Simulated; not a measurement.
# TiO3Y, PBE +U with spin-orbit coupling: a self-consistent calculation at fixed positions

Program: an electronic-structure code (development build), plane waves with its own PAW datasets. The cell is a known structure type with other elements put in, at an estimated volume. It was generated, and needn't be a real material.

## Input

Lengths are in Å, energies in eV and positions fractional. Keys for the starting density, mixing and convergence are left out.

```yaml
crystal:
  lattice:
    - [3.99066304, 0.0, 0.0]
    - [0.0, 3.99066304, 0.0]
    - [0.0, 0.0, 3.99066304]
  atoms:
    - { symbol: Ti, position: [0.0, 0.0, 0.0] }
    - { symbol: O, position: [0.5, 0.0, 0.0] }
    - { symbol: O, position: [0.0, 0.5, 0.0] }
    - { symbol: O, position: [0.0, 0.0, 0.5] }
    - { symbol: "Y", position: [0.5, 0.5, 0.5] }
kpoints:
  mp_grid: { grid: [5, 5, 5], shift: [0.0, 0.0, 0.0] }
magnetization:
  noncollinear: true
  spin_orbit: true
scf:
  occupations: { method: fermi_dirac, width: 0.0766 }
hamiltonian:
  pseudopotentials: { kind: paw_fr }
  xc: pbe
  hubbard:
    projectors: all-electron-ortho-atomic
    sites: [{ species: Ti, l: d, u_eff: 3.43 }]
basis:
  ecutwfc: 420
```

## Result

- Free energy: -8055.4316 eV per cell, -1611.0863 eV per atom (its zero depends on the PAW datasets)
- Energy extrapolated to zero smearing: -8055.4028 eV per cell
- Valence electrons: 41
- k-points at the start of the run: 10
- Spin: spinor wavefunctions, with every site's spin moment under 0.01 μB

Electrons near each atom are the smooth valence density's integral over a sphere (radii in Å: Ti 1.40, O 0.95, Y 1.40). The spheres may overlap, only waves up to 11 Å⁻¹ are summed, and the values aren't ionic charges.

| Atom | Electrons |
|---|---|
| Ti 1 | 11.77 |
| O 2 | 5.70 |
| O 3 | 5.70 |
| O 4 | 5.70 |
| Y 5 | 8.61 |

Eigenvalues of the Hubbard occupation matrices (spin and orbital together):

- Ti 1 3d: 0.20 0.20 0.24 0.24 0.24 0.24 0.25 0.25 0.25 0.25

Long-wave Fourier components of the smooth valence density, as the integral over the cell of the density times exp(-iG·r), in electrons:

| h k l | d, Å | Re | Im |
|---|---|---|---|
| 0 0 1 | 3.991 | 7.07 | 0.00 |
| 0 1 0 | 3.991 | 7.07 | 0.00 |
| 1 0 0 | 3.991 | 7.07 | 0.00 |
| 0 1 1 | 2.822 | 7.33 | 0.00 |
| 0 1 -1 | 2.822 | 7.33 | 0.00 |
| 1 0 1 | 2.822 | 7.33 | 0.00 |
| 1 0 -1 | 2.822 | 7.33 | 0.00 |
| 1 1 0 | 2.822 | 7.33 | 0.00 |
| 1 -1 0 | 2.822 | 7.33 | 0.00 |
| 1 1 1 | 2.304 | -8.85 | 0.00 |
| 1 1 -1 | 2.304 | -8.85 | 0.00 |
| 1 -1 1 | 2.304 | -8.85 | 0.00 |
| 1 -1 -1 | 2.304 | -8.85 | 0.00 |
| 0 0 2 | 1.995 | 16.6 | 0.00 |

A later search on this cell and these settings reached a lower state, so the state above isn't the ground state.
